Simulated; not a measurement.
# O4Hg2Cs4, PBE: a self-consistent calculation at fixed positions

Program: an electronic-structure code (development build), plane waves with its own PAW datasets. The cell is a slab in vacuum. It was generated, and needn't be a real material.

## Input

Lengths are in Å, energies in eV and positions fractional. Keys for the starting density, mixing and convergence are left out.

```yaml
crystal:
  lattice:
    - [4.146868, 0.0, 0.0]
    - [-2.473428, 7.259927, 0.0]
    - [0.0, 0.0, 22.93246255]
  atoms:
    - { symbol: O, position: [0.197092, 0.438487, 0.46304189] }
    - { symbol: O, position: [0.350699, 0.66534, 0.6456066] }
    - { symbol: O, position: [0.86109, 0.749036, 0.33164704] }
    - { symbol: O, position: [0.964396, 0.953717, 0.51680052] }
    - { symbol: Hg, position: [0.1313, 0.199778, 0.48706834] }
    - { symbol: Hg, position: [0.224172, 0.415232, 0.66835296] }
    - { symbol: Cs, position: [0.401008, 0.811981, 0.41932126] }
    - { symbol: Cs, position: [0.5576, 0.010983, 0.60896935] }
    - { symbol: Cs, position: [0.695174, 0.379237, 0.36768546] }
    - { symbol: Cs, position: [0.814122, 0.58123, 0.55038473] }
kpoints:
  mp_grid: { grid: [5, 3, 1], shift: [0.5, 0.5, 0.0] }
magnetization:
  spin_polarized: false
scf:
  occupations: { method: fermi_dirac }
hamiltonian:
  pseudopotentials: { kind: paw }
  xc: pbe
basis:
  ecutwfc: 420
efield:
  axis: 3
  dipole_correction: true
```

## Result

- Free energy: -52575.1564 eV per cell, -5257.5156 eV per atom (its zero depends on the PAW datasets)
- Energy extrapolated to zero smearing: -52574.9846 eV per cell
- Valence electrons: 100
- k-points at the start of the run: 8
- Spin: not polarised

Electrons near each atom are the smooth valence density's integral over a sphere (radii in Å: O 0.95, Hg 1.40, Cs 1.40). The spheres may overlap, only waves up to 11 Å⁻¹ are summed, and the values aren't ionic charges.

| Atom | Electrons |
|---|---|
| O 1 | 5.68 |
| O 2 | 5.59 |
| O 3 | 5.33 |
| O 4 | 5.62 |
| Hg 5 | 19.18 |
| Hg 6 | 18.76 |
| Cs 7 | 6.71 |
| Cs 8 | 6.71 |
| Cs 9 | 6.70 |
| Cs 10 | 6.73 |

Long-wave Fourier components of the smooth valence density, as its integral over the cell times exp(-iG·r), in electrons:

| h k l | d, Å | Re | Im |
|---|---|---|---|
| 0 0 1 | 22.933 | -76.6 | 12.0 |
| 0 0 2 | 11.466 | 27.3 | -10.4 |
| 0 0 3 | 7.644 | 6.35 | -3.74 |
| 0 1 0 | 7.260 | -14.4 | -11.0 |
| 0 1 1 | 6.921 | 11.1 | 1.11 |
| 0 1 -1 | 6.921 | -0.95 | 20.2 |
| 0 1 2 | 6.134 | 9.94 | -3.01 |
| 0 1 -2 | 6.134 | 16.1 | -17.7 |
| 0 0 4 | 5.733 | -3.58 | 16.9 |
| 0 1 3 | 5.264 | -28.2 | 16.3 |
| 0 1 -3 | 5.264 | -14.0 | 7.14 |
| 0 0 5 | 4.587 | -20.1 | -17.6 |
| 0 1 4 | 4.499 | 26.0 | -27.6 |
| 0 1 -4 | 4.499 | -2.29 | -0.97 |

This state isn't known to be the ground state.
